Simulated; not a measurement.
# Zr2Ge2Se8, PBE: a self-consistent calculation at fixed positions

Program: an electronic-structure code (development build), plane waves with its own PAW datasets. The cell is a known structure type with other elements put in, then strained and with its atoms displaced. It was generated, and needn't be a real material.

## Input

Lengths are in Å, energies in eV and positions fractional. Keys for the starting density, mixing and convergence are left out.

```yaml
crystal:
  lattice:
    - [3.605465, -0.045347, 0.077176]
    - [1.893626, -7.391173, -0.127922]
    - [-0.212804, -0.229064, -10.347707]
  atoms:
    - { symbol: Zr, position: [0.656067, 0.696807, 0.773195] }
    - { symbol: Zr, position: [0.34355, 0.303664, 0.27521] }
    - { symbol: Ge, position: [0.228821, 0.53764, 0.462622] }
    - { symbol: Ge, position: [0.79287, 0.453586, 0.967015] }
    - { symbol: Se, position: [0.00402, 0.966152, 0.745731] }
    - { symbol: Se, position: [0.979564, 0.033471, 0.240974] }
    - { symbol: Se, position: [0.09947, 0.798978, 0.958586] }
    - { symbol: Se, position: [0.907314, 0.215012, 0.460732] }
    - { symbol: Se, position: [0.28786, 0.428633, 0.690507] }
    - { symbol: Se, position: [0.711242, 0.564224, 0.188044] }
    - { symbol: Se, position: [0.396122, 0.230551, 0.006427] }
    - { symbol: Se, position: [0.600408, 0.77077, 0.505848] }
kpoints:
  mp_grid: { grid: [5, 3, 2], shift: [0.5, 0.5, 0.5] }
magnetization:
  spin_polarized: false
scf:
  occupations: { method: fermi_dirac }
  lower_state_search: "off"
hamiltonian:
  pseudopotentials: { kind: paw }
  xc: pbe
basis:
  ecutwfc: 420
```

## Result

- Free energy: -60718.7812 eV per cell, -5059.8984 eV per atom (its zero depends on the PAW datasets)
- Energy extrapolated to zero smearing: -60718.7577 eV per cell
- Valence electrons: 180
- k-points at the start of the run: 15
- Spin: not polarised

Electrons near each atom are the smooth valence density's integral over a sphere (radii in Å: Zr 1.40, Ge 1.40, Se 1.40). The spheres may overlap, only waves up to 11 Å⁻¹ are summed, and the values aren't ionic charges.

| Atom | Electrons |
|---|---|
| Zr 1 | 10.11 |
| Zr 2 | 10.15 |
| Ge 3 | 12.96 |
| Ge 4 | 13.04 |
| Se 5 | 14.99 |
| Se 6 | 14.90 |
| Se 7 | 15.01 |
| Se 8 | 14.97 |
| Se 9 | 15.04 |
| Se 10 | 15.09 |
| Se 11 | 15.07 |
| Se 12 | 15.03 |

Long-wave Fourier components of the smooth valence density, as its integral over the cell times exp(-iG·r), in electrons:

| h k l | d, Å | Re | Im |
|---|---|---|---|
| 0 0 1 | 10.333 | 0.55 | -0.09 |
| 0 1 0 | 7.361 | -18.4 | -1.60 |
| 0 1 1 | 6.129 | -18.6 | -0.24 |
| 0 1 -1 | 5.870 | 20.9 | -2.04 |
| 0 0 2 | 5.166 | 8.35 | 5.63 |
| 0 1 2 | 4.322 | -13.9 | 5.78 |
| 0 1 -2 | 4.141 | -13.1 | -6.89 |
| 0 2 0 | 3.681 | 0.69 | 3.87 |
| 1 1 0 | 3.520 | 13.3 | -0.26 |
| 0 2 1 | 3.518 | -22.0 | 6.40 |
| 1 0 0 | 3.478 | 14.6 | 0.32 |
| 0 0 3 | 3.444 | -0.85 | -1.16 |
| 0 2 -1 | 3.418 | 24.4 | 8.18 |
| 1 1 -1 | 3.364 | 13.0 | 1.54 |

This state isn't known to be the ground state.
